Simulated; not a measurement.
# Rh3Sc, a composed functional: a self-consistent calculation at fixed positions

Program: an electronic-structure code (development build), plane waves with its own PAW datasets. The cell is strained, with displaced atoms. It was generated, and needn't be a real material.

## Input

Lengths are in Å, energies in eV and positions fractional. Keys for the starting density, mixing and convergence are left out.

```yaml
crystal:
  lattice:
    - [3.851895, 0.07242, 0.035921]
    - [0.07242, 3.81979, 0.126857]
    - [0.035921, 0.126857, 3.771666]
  atoms:
    - { symbol: Rh, position: [0.987871, 0.491847, 0.50152], spin: 1.0 }
    - { symbol: Rh, position: [0.480677, 0.025242, 0.478027], spin: 1.0 }
    - { symbol: Rh, position: [0.49848, 0.519296, 0.999464], spin: 1.0 }
    - { symbol: Sc, position: [0.032845, 0.982164, 0.982882], spin: 0.0 }
kpoints:
  mp_grid: { grid: [3, 3, 3], shift: [0, 0, 0] }
magnetization:
  spin_polarized: true
scf:
  occupations: { method: fermi_dirac }
hamiltonian:
  pseudopotentials: { kind: paw }
  xc:
    exchange: hjs_pbesol
    correlation: pbesol
    exx: { coeff: 0.35, omega: 0.215 }
basis:
  ecutwfc: 420
```

## Result

The hybrid ran on the mesh above. Its free energy and density were then corrected to a 5×5×5 mesh, by adding the change that a PBEsol run showed between the two meshes.

- Free energy: -21222.0804 eV per cell, -5305.5201 eV per atom (its zero depends on the PAW datasets)
- Valence electrons: 62
- k-points at the start of the run: 14
- Spin: collinear, with every site's spin moment under 0.01 μB

Electrons near each atom are the smooth valence density's integral over a sphere (radii in Å: Rh 1.40, Sc 1.40). The spheres may overlap, only waves up to 11 Å⁻¹ are summed, and the values aren't ionic charges.

| Atom | Electrons |
|---|---|
| Rh 1 | 16.61 |
| Rh 2 | 16.64 |
| Rh 3 | 16.64 |
| Sc 4 | 10.05 |

Long-wave Fourier components of the smooth valence density, as the integral over the cell of the density times exp(-iG·r), in electrons:

| h k l | d, Å | Re | Im |
|---|---|---|---|
| 1 0 0 | 3.849 | -5.26 | -2.29 |
| 0 1 0 | 3.811 | -5.23 | -0.24 |
| 0 0 1 | 3.765 | -5.03 | -0.76 |
| 0 1 1 | 2.772 | -4.23 | 3.10 |
| 1 1 0 | 2.760 | -4.14 | -2.58 |
| 1 0 1 | 2.715 | -4.41 | 1.16 |
| 1 0 -1 | 2.669 | -4.25 | -2.81 |
| 1 -1 0 | 2.660 | -3.98 | -3.42 |
| 0 1 -1 | 2.594 | -3.42 | 4.51 |
| 1 1 1 | 2.292 | 28.8 | 0.95 |
| 1 -1 -1 | 2.209 | 27.0 | 0.45 |
| 1 1 -1 | 2.165 | 26.5 | -2.03 |
| 1 -1 1 | 2.138 | 25.6 | 3.16 |
| 2 0 0 | 1.925 | 22.0 | 1.07 |

This state isn't known to be the ground state.
